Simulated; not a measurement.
# Al2W2O8, PBE: a self-consistent calculation at fixed positions

Program: an electronic-structure code (development build), plane waves with its own PAW datasets. The cell is strained, with displaced atoms. It was generated, and needn't be a real material.

## Input

Lengths are in Å, energies in eV and positions fractional. Keys for the starting density, mixing and convergence are left out.

```yaml
crystal:
  lattice:
    - [4.410439, 2.767171, 0.101544]
    - [4.434939, -2.806118, 0.004518]
    - [0.123912, -0.077947, -4.414618]
  atoms:
    - { symbol: Al, position: [0.248344, 0.262954, 0.521525] }
    - { symbol: Al, position: [0.733888, 0.759032, 0.475677] }
    - { symbol: W, position: [0.759989, 0.226909, 0.974485] }
    - { symbol: W, position: [0.231933, 0.777732, 0.994468] }
    - { symbol: O, position: [0.396187, 0.906151, 0.681908] }
    - { symbol: O, position: [0.080207, 0.60864, 0.30138] }
    - { symbol: O, position: [0.627131, 0.083131, 0.322491] }
    - { symbol: O, position: [0.91971, 0.41213, 0.632473] }
    - { symbol: O, position: [0.123055, 0.127079, 0.215707] }
    - { symbol: O, position: [0.88417, 0.902744, 0.76535] }
    - { symbol: O, position: [0.396579, 0.404562, 0.828455] }
    - { symbol: O, position: [0.590167, 0.581863, 0.193704] }
kpoints:
  mp_grid: { grid: [4, 4, 4], shift: [0.0, 0.5, 0.5] }
magnetization:
  spin_polarized: false
scf:
  occupations: { method: fermi_dirac }
  lower_state_search: "off"
hamiltonian:
  pseudopotentials: { kind: paw }
  xc: pbe
basis:
  ecutwfc: 420
```

## Result

- Free energy: -26389.5977 eV per cell, -2199.1331 eV per atom (its zero depends on the PAW datasets)
- Energy extrapolated to zero smearing: -26389.5891 eV per cell
- Valence electrons: 82
- k-points at the start of the run: 32
- Spin: not polarised

Electrons near each atom are the smooth valence density's integral over a sphere (radii in Å: Al 1.40, W 1.40, O 0.95). The spheres may overlap, only waves up to 11 Å⁻¹ are summed, and the values aren't ionic charges.

| Atom | Electrons |
|---|---|
| Al 1 | 5.09 |
| Al 2 | 5.30 |
| W 3 | 13.71 |
| W 4 | 13.80 |
| O 5 | 5.95 |
| O 6 | 5.91 |
| O 7 | 5.93 |
| O 8 | 5.97 |
| O 9 | 5.87 |
| O 10 | 6.01 |
| O 11 | 6.00 |
| O 12 | 5.93 |

Long-wave Fourier components of the smooth valence density, as its integral over the cell times exp(-iG·r), in electrons:

| h k l | d, Å | Re | Im |
|---|---|---|---|
| 0 1 0 | 4.731 | 2.64 | -0.30 |
| 1 0 0 | 4.697 | 2.26 | 0.10 |
| 1 1 0 | 4.422 | 14.8 | 0.81 |
| 0 0 1 | 4.414 | 13.2 | 0.55 |
| 0 1 1 | 3.291 | 0.72 | 1.48 |
| 1 0 -1 | 3.251 | -1.31 | -1.55 |
| 1 0 1 | 3.183 | -2.18 | -2.60 |
| 0 1 -1 | 3.167 | 0.94 | -1.78 |
| 1 1 1 | 3.149 | 19.2 | 2.82 |
| 1 1 -1 | 3.100 | 22.3 | 0.10 |
| 1 -1 0 | 2.785 | -12.0 | 0.55 |
| 1 2 0 | 2.615 | 0.48 | 1.33 |
| 2 1 0 | 2.597 | -5.89 | 1.20 |
| 1 -1 -1 | 2.394 | 1.16 | -0.05 |

This state isn't known to be the ground state.
